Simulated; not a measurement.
# BrSmBi2O4LaB6, PBE: a self-consistent calculation at fixed positions

Program: an electronic-structure code (development build), plane waves with its own PAW datasets. The cell is a stack of two films. It was generated, and needn't be a real material.

## Input

Lengths are in Å, energies in eV and positions fractional. Keys for the starting density, mixing and convergence are left out.

```yaml
crystal:
  lattice:
    - [3.942657, -0.013466, 0.014038]
    - [-0.013466, 3.984775, -0.020731]
    - [0.047285, -0.069831, 13.282186]
  atoms:
    - { symbol: Br, position: [0.079092, 0.505477, 0.082065] }
    - { symbol: Sm, position: [0.078183, 0.507538, 0.391281] }
    - { symbol: Bi, position: [0.539593, 0.981492, 0.20063] }
    - { symbol: Bi, position: [0.608844, 0.023633, 0.588005] }
    - { symbol: O, position: [0.580093, 0.515904, 0.295274] }
    - { symbol: O, position: [0.061592, 0.986824, 0.297432] }
    - { symbol: O, position: [0.562772, 0.519111, 0.489764] }
    - { symbol: O, position: [0.077049, 0.97223, 0.489928] }
    - { symbol: La, position: [0.474352, 0.098951, 0.956689] }
    - { symbol: B, position: [0.678948, 0.568895, 0.807628] }
    - { symbol: B, position: [0.990624, 0.548967, 0.895947] }
    - { symbol: B, position: [0.302187, 0.580605, 0.798359] }
    - { symbol: B, position: [0.043588, 0.528425, 0.717324] }
    - { symbol: B, position: [0.96091, 0.244167, 0.807371] }
    - { symbol: B, position: [0.969524, 0.879254, 0.813164] }
kpoints:
  mp_grid: { grid: [5, 5, 2], shift: [0.5, 0.0, 0.0] }
magnetization:
  spin_polarized: false
scf:
  occupations: { method: fermi_dirac, width: 0.0483 }
  lower_state_search: "off"
hamiltonian:
  pseudopotentials: { kind: paw }
  xc: pbe
basis:
  ecutwfc: 420
```

## Result

- Free energy: -45272.4177 eV per cell, -3018.1612 eV per atom (its zero depends on the PAW datasets)
- Energy extrapolated to zero smearing: -45272.2913 eV per cell
- Valence electrons: 106
- k-points at the start of the run: 26
- Spin: not polarised

Electrons near each atom are the smooth valence density's integral over a sphere (radii in Å: Br 1.40, Sm 1.40, Bi 1.40, O 0.95, La 1.40, B 1.15). The spheres may overlap, only waves up to 11 Å⁻¹ are summed, and the values aren't ionic charges.

| Atom | Electrons |
|---|---|
| Br 1 | 6.22 |
| Sm 2 | 13.81 |
| Bi 3 | 12.72 |
| Bi 4 | 12.56 |
| O 5 | 5.63 |
| O 6 | 5.63 |
| O 7 | 5.61 |
| O 8 | 5.63 |
| La 9 | 8.37 |
| B 10 | 3.84 |
| B 11 | 3.43 |
| B 12 | 3.90 |
| B 13 | 3.31 |
| B 14 | 3.89 |
| B 15 | 3.80 |

Long-wave Fourier components of the smooth valence density, as its integral over the cell times exp(-iG·r), in electrons:

| h k l | d, Å | Re | Im |
|---|---|---|---|
| 0 0 1 | 13.281 | -13.6 | -13.0 |
| 0 0 2 | 6.641 | 0.76 | 10.1 |
| 0 0 3 | 4.427 | -7.11 | 7.91 |
| 0 1 0 | 3.985 | 3.65 | 1.41 |
| 1 0 0 | 3.942 | -3.71 | 1.11 |
| 0 1 -1 | 3.828 | 0.07 | -3.96 |
| 0 1 1 | 3.806 | 4.72 | -1.91 |
| 1 0 1 | 3.787 | -8.50 | -1.63 |
| 1 0 -1 | 3.772 | 0.50 | -2.89 |
| 0 1 -2 | 3.433 | 0.10 | 15.3 |
| 0 1 2 | 3.401 | -2.14 | -23.1 |
| 1 0 2 | 3.401 | 8.97 | 14.5 |
| 1 0 -2 | 3.380 | -8.26 | -19.5 |
| 0 0 4 | 3.320 | 3.11 | -4.54 |

This state isn't known to be the ground state.
